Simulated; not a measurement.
# Cd2In4S7, a composed functional: a self-consistent calculation at fixed positions

Program: an electronic-structure code (development build), plane waves with its own PAW datasets. The cell is a crystal's, with a point defect. It was generated, and needn't be a real material.

## Input

Lengths are in Å, energies in eV and positions fractional. Keys for the starting density, mixing and convergence are left out.

```yaml
crystal:
  lattice:
    - [-0.006892, 5.369989, 5.368206]
    - [5.40007, -0.03066, 5.391973]
    - [5.401602, 5.395288, -0.032191]
  atoms:
    - { symbol: Cd, position: [0.016649, 0.961453, 0.996305] }
    - { symbol: Cd, position: [0.231077, 0.23534, 0.266433] }
    - { symbol: In, position: [0.660827, 0.643441, 0.588116] }
    - { symbol: In, position: [0.118026, 0.600476, 0.663269] }
    - { symbol: In, position: [0.643766, 0.598392, 0.125406] }
    - { symbol: In, position: [0.614326, 0.116919, 0.637277] }
    - { symbol: S, position: [0.395431, 0.410597, 0.36814] }
    - { symbol: S, position: [0.415327, 0.917605, 0.84553] }
    - { symbol: S, position: [0.373429, 0.411872, 0.870317] }
    - { symbol: S, position: [0.887867, 0.401278, 0.843079] }
    - { symbol: S, position: [0.869272, 0.383124, 0.403471] }
    - { symbol: S, position: [0.387881, 0.788109, 0.425277] }
    - { symbol: S, position: [0.911225, 0.882064, 0.369559] }
kpoints:
  mp_grid: { grid: [3, 3, 3], shift: [0.0, 0.5, 0.5] }
magnetization:
  spin_polarized: false
scf:
  occupations: { method: fermi_dirac }
  lower_state_search: "off"
hamiltonian:
  pseudopotentials: { kind: paw }
  xc: { exchange: r2scan, correlation: pbe }
total_charge: -1
basis:
  ecutwfc: 500
```

## Result

- Free energy: -45320.5529 eV per cell, -3486.1964 eV per atom (its zero depends on the PAW datasets)
- Energy extrapolated to zero smearing: -45320.4866 eV per cell
- Valence electrons: 135
- k-points at the start of the run: 14
- Spin: not polarised

Electrons near each atom are the smooth valence density's integral over a sphere (radii in Å: Cd 1.40, In 1.40, S 1.32). The spheres may overlap, only waves up to 11 Å⁻¹ are summed, and the values aren't ionic charges.

| Atom | Electrons |
|---|---|
| Cd 1 | 18.73 |
| Cd 2 | 18.77 |
| In 3 | 11.45 |
| In 4 | 11.53 |
| In 5 | 11.44 |
| In 6 | 11.56 |
| S 7 | 5.49 |
| S 8 | 5.60 |
| S 9 | 5.41 |
| S 10 | 5.50 |
| S 11 | 5.56 |
| S 12 | 5.48 |
| S 13 | 5.44 |

Long-wave Fourier components of the smooth valence density, as its integral over the cell times exp(-iG·r), in electrons:

| h k l | d, Å | Re | Im |
|---|---|---|---|
| 0 0 1 | 6.258 | -4.77 | -1.98 |
| 0 1 0 | 6.255 | -4.61 | -0.04 |
| 1 0 0 | 6.218 | 2.94 | -4.55 |
| 1 1 1 | 6.208 | 2.00 | -1.78 |
| 0 1 1 | 5.404 | 0.83 | 0.18 |
| 1 0 1 | 5.398 | 3.23 | -6.87 |
| 1 1 0 | 5.396 | -3.62 | -4.77 |
| 0 1 -1 | 3.836 | 26.5 | 1.70 |
| 1 0 -1 | 3.821 | 26.1 | -1.69 |
| 1 -1 0 | 3.821 | 26.3 | -5.44 |
| 1 1 2 | 3.817 | 33.5 | -1.02 |
| 1 2 1 | 3.816 | 33.0 | 7.85 |
| 2 1 1 | 3.796 | 34.8 | 9.18 |
| 1 -1 1 | 3.265 | 18.1 | -39.4 |

This state isn't known to be the ground state.
